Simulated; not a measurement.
# Tl3RbHf2Se6, a composed functional: a self-consistent calculation at fixed positions

Program: an electronic-structure code (development build), plane waves with its own PAW datasets. The cell is a crystal's, with a point defect. It was generated, and needn't be a real material.

## Input

Lengths are in Å, energies in eV and positions fractional. Keys for the starting density, mixing and convergence are left out.

```yaml
crystal:
  lattice:
    - [8.05624, 0.114105, 0.01121]
    - [0.05431, 3.777838, -0.011485]
    - [-1.343524, -0.050404, 10.421078]
  atoms:
    - { symbol: Tl, position: [0.069245, 0.25217, 0.659587] }
    - { symbol: Rb, position: [0.92949, 0.742271, 0.345974] }
    - { symbol: Tl, position: [0.747683, 0.260697, 0.015607] }
    - { symbol: Tl, position: [0.243131, 0.761294, 0.002201] }
    - { symbol: Hf, position: [0.424173, 0.220488, 0.344736] }
    - { symbol: Hf, position: [0.582294, 0.776416, 0.66324] }
    - { symbol: Se, position: [0.138065, 0.238514, 0.19001] }
    - { symbol: Se, position: [0.861266, 0.754284, 0.800247] }
    - { symbol: Se, position: [0.448889, 0.250812, 0.804384] }
    - { symbol: Se, position: [0.539681, 0.740609, 0.206933] }
    - { symbol: Se, position: [0.69354, 0.267614, 0.511294] }
    - { symbol: Se, position: [0.316099, 0.764464, 0.493358] }
kpoints:
  mp_grid: { grid: [3, 5, 2], shift: [0.5, 0.0, 0.5] }
magnetization:
  spin_polarized: false
scf:
  occupations: { method: gaussian, width: 0.0137 }
  lower_state_search: "off"
hamiltonian:
  pseudopotentials: { kind: paw }
  xc: { exchange: { slater: 0.57, rpbe: 0.43 }, correlation: pbesol }
basis:
  ecutwfc: 420
```

## Result

- Free energy: -100488.4634 eV per cell, -8374.0386 eV per atom (its zero depends on the PAW datasets)
- Energy extrapolated to zero smearing: -100488.4634 eV per cell
- Valence electrons: 196
- k-points at the start of the run: 15
- Spin: not polarised

Electrons near each atom are the smooth valence density's integral over a sphere (radii in Å: Tl 1.40, Rb 1.40, Hf 1.40, Se 1.40). The spheres may overlap, only waves up to 11 Å⁻¹ are summed, and the values aren't ionic charges.

| Atom | Electrons |
|---|---|
| Tl 1 | 11.19 |
| Rb 2 | 7.51 |
| Tl 3 | 11.17 |
| Tl 4 | 11.20 |
| Hf 5 | 24.03 |
| Hf 6 | 24.00 |
| Se 7 | 15.08 |
| Se 8 | 15.07 |
| Se 9 | 15.04 |
| Se 10 | 15.14 |
| Se 11 | 15.22 |
| Se 12 | 15.23 |

Long-wave Fourier components of the smooth valence density, as its integral over the cell times exp(-iG·r), in electrons:

| h k l | d, Å | Re | Im |
|---|---|---|---|
| 0 0 1 | 10.423 | -24.8 | 3.20 |
| 1 0 0 | 7.989 | -45.3 | -1.41 |
| 1 0 -1 | 6.767 | 48.6 | -4.33 |
| 1 0 1 | 5.986 | -3.74 | 2.54 |
| 0 0 2 | 5.211 | -21.5 | -4.91 |
| 1 0 -2 | 4.641 | -0.08 | 5.03 |
| 1 0 2 | 4.133 | 15.5 | -6.44 |
| 2 0 0 | 3.995 | 12.4 | -1.78 |
| 2 0 -1 | 3.898 | -12.9 | -1.28 |
| 0 1 0 | 3.777 | 6.78 | -3.05 |
| 2 0 1 | 3.582 | -8.68 | -0.61 |
| 0 1 -1 | 3.558 | 16.7 | 0.84 |
| 0 1 1 | 3.544 | -22.7 | 0.68 |
| 0 0 3 | 3.474 | 2.77 | -4.30 |

This state isn't known to be the ground state.
